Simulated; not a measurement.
# Se2Sn2Hf2, PBE: a self-consistent calculation at fixed positions

Program: an electronic-structure code (development build), plane waves with its own PAW datasets. The cell is a known structure type with other elements put in, then strained and with its atoms displaced. It was generated, and needn't be a real material.

## Input

Lengths are in Å, energies in eV and positions fractional. Keys for the starting density, mixing and convergence are left out.

```yaml
crystal:
  lattice:
    - [3.923334, -0.013912, -0.014389]
    - [-0.013912, 3.944524, -0.010307]
    - [-0.031975, -0.022904, 8.695714]
  atoms:
    - { symbol: Se, position: [0.997673, 0.483406, 0.616315] }
    - { symbol: Se, position: [0.514501, 0.004232, 0.384313] }
    - { symbol: Sn, position: [0.003112, 0.99906, 0.003116] }
    - { symbol: Sn, position: [0.498299, 0.511592, 0.000286] }
    - { symbol: Hf, position: [0.004069, 0.515945, 0.26816] }
    - { symbol: Hf, position: [0.518817, 0.989186, 0.730045] }
kpoints:
  mp_grid: { grid: [5, 5, 2], shift: [0.0, 0.5, 0.0] }
magnetization:
  spin_polarized: false
scf:
  occupations: { method: fermi_dirac }
  lower_state_search: "off"
hamiltonian:
  pseudopotentials: { kind: paw }
  xc: pbe
basis:
  ecutwfc: 420
```

## Result

- Free energy: -54433.0747 eV per cell, -9072.1791 eV per atom (its zero depends on the PAW datasets)
- Energy extrapolated to zero smearing: -54433.0587 eV per cell
- Valence electrons: 112
- k-points at the start of the run: 26
- Spin: not polarised

Electrons near each atom are the smooth valence density's integral over a sphere (radii in Å: Se 1.40, Sn 1.40, Hf 1.40). The spheres may overlap, only waves up to 11 Å⁻¹ are summed, and the values aren't ionic charges.

| Atom | Electrons |
|---|---|
| Se 1 | 15.02 |
| Se 2 | 15.02 |
| Sn 3 | 12.57 |
| Sn 4 | 12.57 |
| Hf 5 | 23.76 |
| Hf 6 | 23.74 |

Long-wave Fourier components of the smooth valence density, as its integral over the cell times exp(-iG·r), in electrons:

| h k l | d, Å | Re | Im |
|---|---|---|---|
| 0 0 1 | 8.695 | -2.55 | -0.27 |
| 0 0 2 | 4.348 | -16.7 | -0.92 |
| 0 1 0 | 3.944 | 0.14 | 2.53 |
| 1 0 0 | 3.923 | 0.19 | 2.90 |
| 0 1 -1 | 3.599 | -1.53 | -20.3 |
| 1 0 -1 | 3.586 | 2.33 | 20.7 |
| 0 1 1 | 3.585 | 0.97 | 23.3 |
| 1 0 1 | 3.566 | -1.94 | -23.5 |
| 0 1 -2 | 2.929 | 1.09 | -15.3 |
| 1 0 -2 | 2.923 | -0.06 | 12.0 |
| 0 1 2 | 2.914 | -0.78 | 10.7 |
| 1 0 2 | 2.902 | -0.52 | -15.2 |
| 0 0 3 | 2.898 | 39.7 | -0.38 |
| 1 -1 0 | 2.792 | -38.0 | 3.86 |

This state isn't known to be the ground state.
